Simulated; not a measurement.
# Ge2V2O6, r2SCAN: a self-consistent calculation at fixed positions

Program: an electronic-structure code (development build), plane waves with its own PAW datasets. The cell is a known structure type with other elements put in, at an estimated volume. It was generated, and needn't be a real material.

## Input

Lengths are in Å, energies in eV and positions fractional. Keys for the starting density, mixing and convergence are left out.

```yaml
crystal:
  lattice:
    - [7.16850075, 0.0, 0.0]
    - [0.00906724, 3.58424139, 0.0]
    - [0.00906724, 0.00904928, 3.58422343]
  atoms:
    - { symbol: Ge, position: [0.0, 0.0, 0.0], spin: 0.0 }
    - { symbol: Ge, position: [0.5, 0.0, 0.0], spin: 0.0 }
    - { symbol: V, position: [0.2435, 0.487, 0.487], spin: 2.0 }
    - { symbol: V, position: [0.7435, 0.487, 0.487], spin: 2.0 }
    - { symbol: O, position: [0.2546, 0.5092, 0.0189], spin: 0.0 }
    - { symbol: O, position: [0.7546, 0.5092, 0.0189], spin: 0.0 }
    - { symbol: O, position: [0.00945, 0.5092, 0.5092], spin: 0.0 }
    - { symbol: O, position: [0.50945, 0.5092, 0.5092], spin: 0.0 }
    - { symbol: O, position: [0.2546, 0.0189, 0.5092], spin: 0.0 }
    - { symbol: O, position: [0.7546, 0.0189, 0.5092], spin: 0.0 }
kpoints:
  mp_grid: { grid: [3, 5, 5], shift: [0.0, 0.5, 0.5] }
magnetization:
  spin_polarized: true
scf:
  occupations: { method: cold, width: 0.1513 }
hamiltonian:
  pseudopotentials: { kind: paw }
  xc: r2scan
basis:
  ecutwfc: 500
```

## Result

- Free energy: -17849.7691 eV per cell, -1784.9769 eV per atom (its zero depends on the PAW datasets)
- Energy extrapolated to zero smearing: -17849.7708 eV per cell
- Valence electrons: 90
- k-points at the start of the run: 24
- Spin: collinear
- Total spin moment of the cell: about 0.4 μB

Electrons near each atom are the smooth valence density's integral over a sphere (radii in Å: Ge 1.40, V 1.40, O 0.95). The spheres may overlap, only waves up to 11 Å⁻¹ are summed, and the values aren't ionic charges. The spin moments are the program's own, from other spheres that don't overlap.

| Atom | Electrons | Spin moment, μB |
|---|---|---|
| Ge 1 | 12.38 | 0.00 |
| Ge 2 | 12.38 | 0.00 |
| V 3 | 15.63 | 0.12 |
| V 4 | 15.63 | 0.12 |
| O 5 | 5.91 | 0.00 |
| O 6 | 5.91 | 0.00 |
| O 7 | 5.91 | 0.01 |
| O 8 | 5.91 | 0.01 |
| O 9 | 5.91 | 0.00 |
| O 10 | 5.91 | 0.00 |

Long-wave Fourier components of the smooth valence density, as its integral over the cell times exp(-iG·r), in electrons:

| h k l | d, Å | Re | Im |
|---|---|---|---|
| 2 0 0 | 3.584 | -7.48 | -1.57 |
| 0 0 1 | 3.584 | -7.48 | -1.56 |
| 0 1 0 | 3.584 | -7.48 | -1.56 |
| 0 1 1 | 2.538 | 23.8 | 4.26 |
| 2 0 1 | 2.538 | 23.8 | 4.26 |
| 2 1 0 | 2.538 | 23.8 | 4.26 |
| 2 0 -1 | 2.531 | 23.8 | 0.00 |
| 2 -1 0 | 2.531 | 23.8 | 0.00 |
| 0 1 -1 | 2.531 | 23.8 | 0.00 |
| 2 1 1 | 2.075 | 22.4 | -7.48 |
| 2 -1 -1 | 2.068 | 22.5 | 2.50 |
| 2 1 -1 | 2.068 | 22.5 | -2.50 |
| 2 -1 1 | 2.068 | 22.5 | -2.50 |
| 4 0 0 | 1.792 | 38.5 | -0.86 |

This state isn't known to be the ground state.
